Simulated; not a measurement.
# Rh6Zn2B4, BLYP: a self-consistent calculation at fixed positions

Program: an electronic-structure code (development build), plane waves with its own PAW datasets. The cell is a known structure type with other elements put in, at an estimated volume. It was generated, and needn't be a real material.

## Input

Lengths are in Å, energies in eV and positions fractional. Keys for the starting density, mixing and convergence are left out.

```yaml
crystal:
  lattice:
    - [0.0, 3.05223893, 0.0]
    - [5.01834246, -1.52611946, 0.0]
    - [1.71355346, 0.0, -8.73730075]
  atoms:
    - { symbol: Rh, position: [0.21879, 0.43758, 0.74873] }
    - { symbol: Rh, position: [0.78121, 0.56242, 0.25127] }
    - { symbol: Rh, position: [0.4968, 0.9936, 0.71032] }
    - { symbol: Rh, position: [0.5032, 0.0064, 0.28968] }
    - { symbol: Rh, position: [0.63894, 0.27788, 0.99695] }
    - { symbol: Rh, position: [0.36106, 0.72212, 0.00305] }
    - { symbol: Zn, position: [0.13845, 0.2769, 0.47466] }
    - { symbol: Zn, position: [0.86155, 0.7231, 0.52534] }
    - { symbol: B, position: [0.155, 0.31, 0.1849] }
    - { symbol: B, position: [0.845, 0.69, 0.8151] }
    - { symbol: B, position: [0.0145, 0.029, 0.8881] }
    - { symbol: B, position: [0.9855, 0.971, 0.1119] }
kpoints:
  mp_grid: { grid: [6, 4, 2], shift: [0.5, 0.0, 0.5] }
magnetization:
  spin_polarized: false
scf:
  occupations: { method: fermi_dirac }
  lower_state_search: "off"
hamiltonian:
  pseudopotentials: { kind: paw }
  xc: blyp
basis:
  ecutwfc: 420
```

## Result

- Free energy: -45786.0032 eV per cell, -3815.5003 eV per atom (its zero depends on the PAW datasets)
- Energy extrapolated to zero smearing: -45785.8894 eV per cell
- Valence electrons: 138
- k-points at the start of the run: 24
- Spin: not polarised

Electrons near each atom are the smooth valence density's integral over a sphere (radii in Å: Rh 1.40, Zn 1.40, B 1.15). The spheres may overlap, only waves up to 11 Å⁻¹ are summed, and the values aren't ionic charges.

| Atom | Electrons |
|---|---|
| Rh 1 | 16.68 |
| Rh 2 | 16.68 |
| Rh 3 | 16.58 |
| Rh 4 | 16.58 |
| Rh 5 | 16.78 |
| Rh 6 | 16.78 |
| Zn 7 | 11.37 |
| Zn 8 | 11.37 |
| B 9 | 3.17 |
| B 10 | 3.17 |
| B 11 | 3.20 |
| B 12 | 3.20 |

Long-wave Fourier components of the smooth valence density, as its integral over the cell times exp(-iG·r), in electrons:

| h k l | d, Å | Re | Im |
|---|---|---|---|
| 0 0 1 | 8.737 | 7.64 | 0.00 |
| 0 1 0 | 4.925 | -3.58 | 0.00 |
| 0 1 1 | 4.694 | -1.79 | 0.00 |
| 0 0 2 | 4.369 | -7.10 | 0.00 |
| 0 1 -1 | 3.975 | -8.74 | 0.00 |
| 0 1 2 | 3.634 | 0.60 | 0.00 |
| 0 1 -2 | 2.994 | -9.21 | 0.00 |
| 1 -1 0 | 2.915 | -15.6 | 0.00 |
| 1 0 0 | 2.915 | -15.6 | 0.00 |
| 0 0 3 | 2.912 | 17.0 | 0.00 |
| 1 -1 -1 | 2.814 | 0.35 | 0.00 |
| 1 0 1 | 2.814 | 0.35 | 0.00 |
| 0 1 3 | 2.749 | -0.37 | 0.00 |
| 1 0 -1 | 2.719 | -31.5 | 0.00 |

This state isn't known to be the ground state.
